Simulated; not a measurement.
# Ag4In2La2, r2SCAN: a self-consistent calculation at fixed positions

Program: an electronic-structure code (development build), plane waves with its own PAW datasets. The cell is strained, with displaced atoms. It was generated, and needn't be a real material.

## Input

Lengths are in Å, energies in eV and positions fractional. Keys for the starting density, mixing and convergence are left out.

```yaml
crystal:
  lattice:
    - [-3.516825, 7.235583, 3.64208]
    - [3.621541, 0.013255, 3.720286]
    - [3.623737, 3.665718, 0.011059]
  atoms:
    - { symbol: Ag, position: [0.114901, 0.3447, 0.298988] }
    - { symbol: Ag, position: [0.668076, 0.928438, 0.206167] }
    - { symbol: Ag, position: [0.399436, 0.123116, 0.73961] }
    - { symbol: Ag, position: [0.884002, 0.623792, 0.701179] }
    - { symbol: In, position: [0.997934, 0.986811, 0.978633] }
    - { symbol: In, position: [0.506734, 0.489644, 0.968883] }
    - { symbol: La, position: [0.231861, 0.714509, 0.574605] }
    - { symbol: La, position: [0.750917, 0.280663, 0.503134] }
kpoints:
  mp_grid: { grid: [2, 4, 4], shift: [0.5, 0.5, 0.5] }
magnetization:
  spin_polarized: false
scf:
  occupations: { method: gaussian, width: 0.0123 }
  lower_state_search: "off"
hamiltonian:
  pseudopotentials: { kind: paw }
  xc: r2scan
basis:
  ecutwfc: 500
```

## Result

- Free energy: -54171.1535 eV per cell, -6771.3942 eV per atom (its zero depends on the PAW datasets)
- Energy extrapolated to zero smearing: -54171.1535 eV per cell
- Valence electrons: 124
- k-points at the start of the run: 16
- Spin: not polarised

Electrons near each atom are the smooth valence density's integral over a sphere (radii in Å: Ag 1.40, In 1.40, La 1.40). The spheres may overlap, only waves up to 11 Å⁻¹ are summed, and the values aren't ionic charges.

| Atom | Electrons |
|---|---|
| Ag 1 | 18.12 |
| Ag 2 | 18.12 |
| Ag 3 | 18.08 |
| Ag 4 | 18.13 |
| In 5 | 11.48 |
| In 6 | 11.40 |
| La 7 | 8.18 |
| La 8 | 8.26 |

Long-wave Fourier components of the smooth valence density, as the integral over the cell of the density times exp(-iG·r), in electrons:

| h k l | d, Å | Re | Im |
|---|---|---|---|
| 1 0 0 | 8.310 | 4.67 | 5.83 |
| 0 1 0 | 4.459 | 2.60 | -6.01 |
| 1 0 1 | 4.411 | -3.66 | -1.46 |
| 0 1 1 | 4.383 | 3.64 | -1.80 |
| 1 1 1 | 4.236 | 15.1 | 6.20 |
| 0 0 1 | 4.219 | 1.14 | 6.69 |
| 1 -1 0 | 4.214 | 4.33 | -2.12 |
| 2 0 0 | 4.155 | 7.40 | -0.40 |
| 1 1 0 | 3.695 | -26.3 | 9.12 |
| 2 0 1 | 3.638 | -27.9 | 7.96 |
| 1 -1 -1 | 3.596 | -28.1 | 7.37 |
| 2 1 1 | 3.364 | -0.77 | 12.0 |
| 1 0 -1 | 3.334 | -11.8 | 8.48 |
| 2 -1 0 | 3.310 | 1.97 | 3.74 |

This state isn't known to be the ground state.
